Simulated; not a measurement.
# CuGeS4Li2, a composed functional: a self-consistent calculation at fixed positions

Program: an electronic-structure code (development build), plane waves with its own PAW datasets. The cell is a known structure type with other elements put in, at an estimated volume. It was generated, and needn't be a real material.

## Input

Lengths are in Å, energies in eV and positions fractional. Keys for the starting density, mixing and convergence are left out.

```yaml
crystal:
  lattice:
    - [-3.138358, 3.138358, 3.690437]
    - [3.138358, -3.138358, 3.690437]
    - [3.138358, 3.138358, -3.690437]
  atoms:
    - { symbol: Cu, position: [0.0, 0.0, 0.0] }
    - { symbol: Ge, position: [0.5, 0.5, 0.0] }
    - { symbol: S, position: [0.46722, 0.46722, 0.60724] }
    - { symbol: S, position: [0.53278, 0.14002, 0.0] }
    - { symbol: S, position: [0.85998, 0.85998, 0.39276] }
    - { symbol: S, position: [0.14002, 0.53278, 0.0] }
    - { symbol: Li, position: [0.75, 0.25, 0.5] }
    - { symbol: Li, position: [0.25, 0.75, 0.5] }
kpoints:
  mp_grid: { grid: [4, 4, 4], shift: [0.5, 0.5, 0.5] }
magnetization:
  spin_polarized: false
scf:
  occupations: { method: fermi_dirac }
  lower_state_search: "off"
hamiltonian:
  pseudopotentials: { kind: paw }
  xc: { exchange: slater, correlation: none }
basis:
  ecutwfc: 420
```

## Result

- Free energy: -14362.5492 eV per cell, -1795.3186 eV per atom (its zero depends on the PAW datasets)
- Energy extrapolated to zero smearing: -14362.4664 eV per cell
- Valence electrons: 63
- k-points at the start of the run: 11
- Spin: not polarised

Electrons near each atom are the smooth valence density's integral over a sphere (radii in Å: Cu 1.40, Ge 1.40, S 1.32, Li 1.40). The spheres may overlap, only waves up to 11 Å⁻¹ are summed, and the values aren't ionic charges.

| Atom | Electrons |
|---|---|
| Cu 1 | 17.84 |
| Ge 2 | 13.88 |
| S 3 | 5.36 |
| S 4 | 5.36 |
| S 5 | 5.36 |
| S 6 | 5.36 |
| Li 7 | 3.09 |
| Li 8 | 3.09 |

Long-wave Fourier components of the smooth valence density, as its integral over the cell times exp(-iG·r), in electrons:

| h k l | d, Å | Re | Im |
|---|---|---|---|
| 0 1 0 | 4.782 | 2.17 | 0.00 |
| 0 1 -1 | 4.782 | 2.17 | 0.00 |
| 1 0 0 | 4.782 | 2.17 | 0.00 |
| 1 0 -1 | 4.782 | 2.17 | 0.00 |
| 0 0 1 | 4.438 | 25.1 | 0.00 |
| 1 -1 0 | 4.438 | 25.1 | 0.00 |
| 1 1 -1 | 3.690 | 15.6 | 0.00 |
| 1 -1 1 | 3.138 | 19.7 | 0.00 |
| 1 -1 -1 | 3.138 | 19.7 | 0.00 |
| 0 2 -1 | 2.838 | 26.6 | -7.43 |
| 1 1 0 | 2.838 | 26.6 | 7.43 |
| 1 1 -2 | 2.838 | 26.6 | 7.43 |
| 2 0 -1 | 2.838 | 26.6 | -7.43 |
| 0 1 1 | 2.624 | 5.77 | -4.11 |

This state isn't known to be the ground state.
